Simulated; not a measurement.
# RhLiO4CoCl2H4, LDA: a self-consistent calculation at fixed positions

Program: an electronic-structure code (development build), plane waves with its own PAW datasets. The cell is a stack of two films. It was generated, and needn't be a real material.

## Input

Lengths are in Å, energies in eV and positions fractional. Keys for the starting density, mixing and convergence are left out.

```yaml
crystal:
  lattice:
    - [3.258168, 0.01064, 0.139123]
    - [0.967268, -5.239387, 0.174812]
    - [0.372439, -0.224327, 8.801021]
  atoms:
    - { symbol: Rh, position: [0.050973, 0.153483, 0.215694], spin: 1.0 }
    - { symbol: Li, position: [0.333436, 0.59053, 0.090795], spin: 0.0 }
    - { symbol: O, position: [0.668088, 0.882597, 0.161848], spin: 0.0 }
    - { symbol: O, position: [0.985291, 0.337263, 0.037321], spin: 0.0 }
    - { symbol: Co, position: [0.062904, 0.408744, 0.904048], spin: 3.0 }
    - { symbol: Cl, position: [0.388691, 0.769658, 0.351602], spin: 0.0 }
    - { symbol: Cl, position: [0.60852, 0.203706, 0.719668], spin: 0.0 }
    - { symbol: O, position: [0.912513, 0.312111, 0.34617], spin: 0.0 }
    - { symbol: O, position: [0.995929, 0.683716, 0.717128], spin: 0.0 }
    - { symbol: H, position: [0.729758, 0.283593, 0.437133], spin: 0.0 }
    - { symbol: H, position: [0.109796, 0.145137, 0.35545], spin: 0.0 }
    - { symbol: H, position: [0.173169, 0.707816, 0.619004], spin: 0.0 }
    - { symbol: H, position: [0.850768, 0.819527, 0.727483], spin: 0.0 }
kpoints:
  mp_grid: { grid: [6, 4, 2], shift: [0.5, 0.0, 0.5] }
magnetization:
  spin_polarized: true
scf:
  occupations: { method: fermi_dirac, width: 0.0309 }
hamiltonian:
  pseudopotentials: { kind: paw }
  xc: lda
basis:
  ecutwfc: 420
```

## Result

- Free energy: -15892.7163 eV per cell, -1222.5166 eV per atom (its zero depends on the PAW datasets)
- Energy extrapolated to zero smearing: -15892.7121 eV per cell
- Valence electrons: 79
- k-points at the start of the run: 24
- Spin: collinear
- Total spin moment of the cell: about 0.9 μB

Electrons near each atom are the smooth valence density's integral over a sphere (radii in Å: Rh 1.40, Li 1.40, O 0.95, Co 1.39, Cl 1.28, H 0.66). The spheres may overlap, only waves up to 11 Å⁻¹ are summed, and the values aren't ionic charges. The spin moments are the program's own, from other spheres that don't overlap.

| Atom | Electrons | Spin moment, μB |
|---|---|---|
| Rh 1 | 18.86 | 0.07 |
| Li 2 | 3.02 | 0.01 |
| O 3 | 5.50 | -0.13 |
| O 4 | 7.18 | 0.09 |
| Co 5 | 19.50 | 0.47 |
| Cl 6 | 6.28 | -0.09 |
| Cl 7 | 6.18 | 0.03 |
| O 8 | 6.72 | 0.02 |
| O 9 | 6.12 | 0.00 |
| H 10 | 1.01 | 0.00 |
| H 11 | 1.46 | 0.00 |
| H 12 | 0.92 | 0.00 |
| H 13 | 1.63 | 0.00 |

Long-wave Fourier components of the smooth valence density, as its integral over the cell times exp(-iG·r), in electrons:

| h k l | d, Å | Re | Im |
|---|---|---|---|
| 0 0 1 | 8.768 | 16.1 | -11.5 |
| 0 1 0 | 5.237 | -6.88 | -19.3 |
| 0 1 1 | 4.601 | -15.1 | -26.2 |
| 0 1 -1 | 4.398 | -4.36 | 5.46 |
| 0 0 2 | 4.384 | -17.0 | 4.91 |
| 0 1 2 | 3.450 | -7.17 | -13.2 |
| 0 1 -2 | 3.280 | -20.3 | 14.8 |
| 1 0 0 | 3.199 | 27.5 | -3.05 |
| 1 0 1 | 3.080 | 12.2 | -5.27 |
| 1 1 0 | 2.971 | -11.3 | -13.6 |
| 1 0 -1 | 2.936 | 12.7 | -2.96 |
| 0 0 3 | 2.923 | 2.34 | 6.19 |
| 1 1 1 | 2.902 | -35.2 | -12.7 |
| 1 1 -1 | 2.734 | 6.67 | 5.76 |

This state isn't known to be the ground state.
